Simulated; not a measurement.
# Pd4Al2Ca4, RPBE: a self-consistent calculation at fixed positions

Program: an electronic-structure code (development build), plane waves with its own PAW datasets. The cell is disordered. It was generated, and needn't be a real material.

## Input

Lengths are in Å, energies in eV and positions fractional. Keys for the starting density, mixing and convergence are left out.

```yaml
crystal:
  lattice:
    - [6.348162, 0.207834, -0.900403]
    - [0.673616, 7.473959, -1.735497]
    - [-0.980392, 0.095425, 5.040604]
  atoms:
    - { symbol: Pd, position: [0.537892, 0.386816, 0.687684] }
    - { symbol: Pd, position: [0.780896, 0.067696, 0.681016] }
    - { symbol: Pd, position: [0.442072, 0.822451, 0.227947] }
    - { symbol: Pd, position: [0.08421, 0.18547, 0.511188] }
    - { symbol: Al, position: [0.900699, 0.442785, 0.15959] }
    - { symbol: Al, position: [0.150448, 0.17432, 0.036461] }
    - { symbol: Ca, position: [0.148177, 0.546494, 0.858272] }
    - { symbol: Ca, position: [0.043036, 0.79185, 0.394551] }
    - { symbol: Ca, position: [0.670889, 0.747558, 0.798258] }
    - { symbol: Ca, position: [0.60626, 0.200853, 0.154735] }
kpoints:
  mp_grid: { grid: [3, 3, 4], shift: [0.0, 0.0, 0.0] }
magnetization:
  spin_polarized: false
scf:
  occupations: { method: fermi_dirac }
  lower_state_search: "off"
hamiltonian:
  pseudopotentials: { kind: paw }
  xc: rpbe
basis:
  ecutwfc: 420
```

## Result

- Free energy: -36289.3761 eV per cell, -3628.9376 eV per atom (its zero depends on the PAW datasets)
- Energy extrapolated to zero smearing: -36289.2876 eV per cell
- Valence electrons: 118
- k-points at the start of the run: 19
- Spin: not polarised

Electrons near each atom are the smooth valence density's integral over a sphere (radii in Å: Pd 1.40, Al 1.40, Ca 1.40). The spheres may overlap, only waves up to 11 Å⁻¹ are summed, and the values aren't ionic charges.

| Atom | Electrons |
|---|---|
| Pd 1 | 17.21 |
| Pd 2 | 17.30 |
| Pd 3 | 17.13 |
| Pd 4 | 17.26 |
| Al 5 | 2.10 |
| Al 6 | 2.09 |
| Ca 7 | 8.57 |
| Ca 8 | 8.52 |
| Ca 9 | 8.52 |
| Ca 10 | 8.57 |

Long-wave Fourier components of the smooth valence density, as its integral over the cell times exp(-iG·r), in electrons:

| h k l | d, Å | Re | Im |
|---|---|---|---|
| 0 1 0 | 7.487 | 11.8 | -9.64 |
| 1 0 0 | 6.043 | -8.39 | 8.86 |
| 1 1 0 | 4.910 | 14.7 | 3.32 |
| 0 0 1 | 4.773 | -17.3 | 14.1 |
| 1 -1 0 | 4.519 | 0.81 | 17.4 |
| 1 0 -1 | 4.463 | 3.67 | -2.24 |
| 0 1 -1 | 4.407 | -28.7 | 25.6 |
| 1 1 -1 | 4.301 | 11.2 | -4.19 |
| 0 2 0 | 3.744 | -18.5 | -0.41 |
| 0 1 1 | 3.728 | 6.54 | 2.63 |
| 1 -1 -1 | 3.492 | -11.4 | -22.4 |
| 1 2 0 | 3.310 | 9.63 | -21.8 |
| 1 0 1 | 3.291 | -30.6 | 3.90 |
| 1 2 -1 | 3.268 | 6.78 | 1.13 |

This state isn't known to be the ground state.
